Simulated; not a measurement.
# CsPt4AsP2, r2SCAN: a self-consistent calculation at fixed positions

Program: an electronic-structure code (development build), plane waves with its own PAW datasets. The cell is a crystal's, with a point defect. It was generated, and needn't be a real material.

## Input

Lengths are in Å, energies in eV and positions fractional. Keys for the starting density, mixing and convergence are left out.

```yaml
crystal:
  lattice:
    - [4.134002, 0.057239, 0.047027]
    - [0.057239, 4.085308, -0.012248]
    - [0.118961, -0.030982, 10.454886]
  atoms:
    - { symbol: Cs, position: [0.99086, 0.006774, 0.498101] }
    - { symbol: Pt, position: [0.998328, 0.496937, 0.155785] }
    - { symbol: Pt, position: [0.497461, 0.003748, 0.154485] }
    - { symbol: Pt, position: [0.008189, 0.496167, 0.845094] }
    - { symbol: Pt, position: [0.496899, 0.004447, 0.842235] }
    - { symbol: As, position: [0.496991, 0.506108, 0.281471] }
    - { symbol: P, position: [0.49115, 0.496864, 0.716551] }
    - { symbol: P, position: [0.999449, 0.004479, 0.001171] }
kpoints:
  mp_grid: { grid: [4, 5, 2], shift: [0.0, 0.5, 0.5] }
magnetization:
  spin_polarized: false
scf:
  occupations: { method: fermi_dirac }
hamiltonian:
  pseudopotentials: { kind: paw }
  xc: r2scan
total_charge: -2
basis:
  ecutwfc: 500
```

## Result

- Free energy: -62193.3737 eV per cell, -7774.1717 eV per atom (its zero depends on the PAW datasets)
- Energy extrapolated to zero smearing: -62193.2795 eV per cell
- Valence electrons: 108
- k-points at the start of the run: 20
- Spin: not polarised

Electrons near each atom are the smooth valence density's integral over a sphere (radii in Å: Cs 1.40, Pt 1.40, As 1.40, P 1.39). The spheres may overlap, only waves up to 11 Å⁻¹ are summed, and the values aren't ionic charges.

| Atom | Electrons |
|---|---|
| Cs 1 | 6.78 |
| Pt 2 | 17.24 |
| Pt 3 | 17.25 |
| Pt 4 | 17.17 |
| Pt 5 | 17.18 |
| As 6 | 14.59 |
| P 7 | 4.87 |
| P 8 | 4.72 |

Long-wave Fourier components of the smooth valence density, as its integral over the cell times exp(-iG·r), in electrons:

| h k l | d, Å | Re | Im |
|---|---|---|---|
| 0 0 1 | 10.453 | 31.2 | -9.62 |
| 0 0 2 | 5.226 | -28.7 | 3.41 |
| 1 0 0 | 4.132 | -7.25 | -1.15 |
| 0 1 0 | 4.084 | -7.23 | -1.18 |
| 1 0 1 | 3.873 | 1.91 | 7.69 |
| 1 0 -1 | 3.813 | 0.62 | -9.14 |
| 0 1 -1 | 3.812 | 0.47 | -9.45 |
| 0 1 1 | 3.796 | 1.65 | 8.13 |
| 0 0 3 | 3.484 | -41.9 | 6.52 |
| 1 0 2 | 3.278 | 18.1 | -2.13 |
| 0 1 -2 | 3.228 | 16.7 | 3.29 |
| 0 1 2 | 3.208 | 16.4 | -3.51 |
| 1 0 -2 | 3.206 | 16.1 | 3.75 |
| 1 1 0 | 2.946 | -26.7 | 0.09 |

This state isn't known to be the ground state.
